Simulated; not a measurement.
# Hg8Y2, a composed functional: a self-consistent calculation at fixed positions

Program: an electronic-structure code (development build), plane waves with its own PAW datasets. The cell is a known structure type with other elements put in, then strained and with its atoms displaced. It was generated, and needn't be a real material.

## Input

Lengths are in Å, energies in eV and positions fractional. Keys for the starting density, mixing and convergence are left out.

```yaml
crystal:
  lattice:
    - [0.036221, 5.140856, 0.085388]
    - [6.156, -2.528433, 0.028926]
    - [-1.734051, 2.410326, -8.54731]
  atoms:
    - { symbol: Hg, position: [0.355018, 0.28372, 0.465682] }
    - { symbol: Hg, position: [0.626224, 0.690831, 0.521173] }
    - { symbol: Hg, position: [0.131236, 0.278954, 0.963043] }
    - { symbol: Hg, position: [0.830814, 0.710179, 0.008256] }
    - { symbol: Hg, position: [0.099633, 0.959829, 0.731977] }
    - { symbol: Hg, position: [0.92972, 0.089934, 0.286698] }
    - { symbol: Hg, position: [0.489372, 0.150655, 0.094365] }
    - { symbol: Hg, position: [0.457929, 0.769275, 0.881484] }
    - { symbol: "Y", position: [0.218531, 0.606613, 0.280733] }
    - { symbol: "Y", position: [0.755515, 0.314205, 0.688013] }
kpoints:
  mp_grid: { grid: [3, 2, 1], shift: [0, 0, 0] }
magnetization:
  spin_polarized: false
scf:
  occupations: { method: fermi_dirac }
hamiltonian:
  pseudopotentials: { kind: paw }
  xc: { preset: r2scan0, exx: 0.113 }
basis:
  ecutwfc: 500
```

## Result

The hybrid ran on the mesh above. Its free energy and density were then corrected to a 4×3×2 mesh, by adding the change that an r2SCAN run showed between the two meshes.

- Free energy: -118331.7922 eV per cell, -11833.1792 eV per atom (its zero depends on the PAW datasets)
- Valence electrons: 182
- k-points at the start of the run: 4
- Spin: not polarised

Electrons near each atom are the smooth valence density's integral over a sphere (radii in Å: Hg 1.40, Y 1.40). The spheres may overlap, only waves up to 11 Å⁻¹ are summed, and the values aren't ionic charges.

| Atom | Electrons |
|---|---|
| Hg 1 | 18.73 |
| Hg 2 | 18.67 |
| Hg 3 | 18.72 |
| Hg 4 | 18.62 |
| Hg 5 | 18.65 |
| Hg 6 | 18.60 |
| Hg 7 | 18.62 |
| Hg 8 | 18.66 |
| Y 9 | 8.59 |
| Y 10 | 8.58 |

Long-wave Fourier components of the smooth valence density, as its integral over the cell times exp(-iG·r), in electrons:

| h k l | d, Å | Re | Im |
|---|---|---|---|
| 0 0 1 | 8.566 | 17.4 | 3.87 |
| 0 1 0 | 6.035 | 16.5 | -5.50 |
| 0 1 -1 | 5.511 | 31.1 | 4.18 |
| 1 0 0 | 4.707 | -4.78 | -6.77 |
| 1 -1 1 | 4.608 | -9.53 | 2.15 |
| 0 1 1 | 4.506 | -11.9 | 5.59 |
| 1 -1 0 | 4.489 | 42.2 | 5.77 |
| 1 0 1 | 4.439 | 13.0 | -3.50 |
| 0 0 2 | 4.283 | 25.4 | 10.0 |
| 0 1 -2 | 3.903 | -20.0 | 6.91 |
| 1 0 -1 | 3.870 | 4.63 | -0.97 |
| 1 -1 2 | 3.732 | -5.92 | 4.63 |
| 1 -1 -1 | 3.548 | -24.3 | -1.88 |
| 1 0 2 | 3.458 | -14.2 | 11.1 |

This state isn't known to be the ground state.
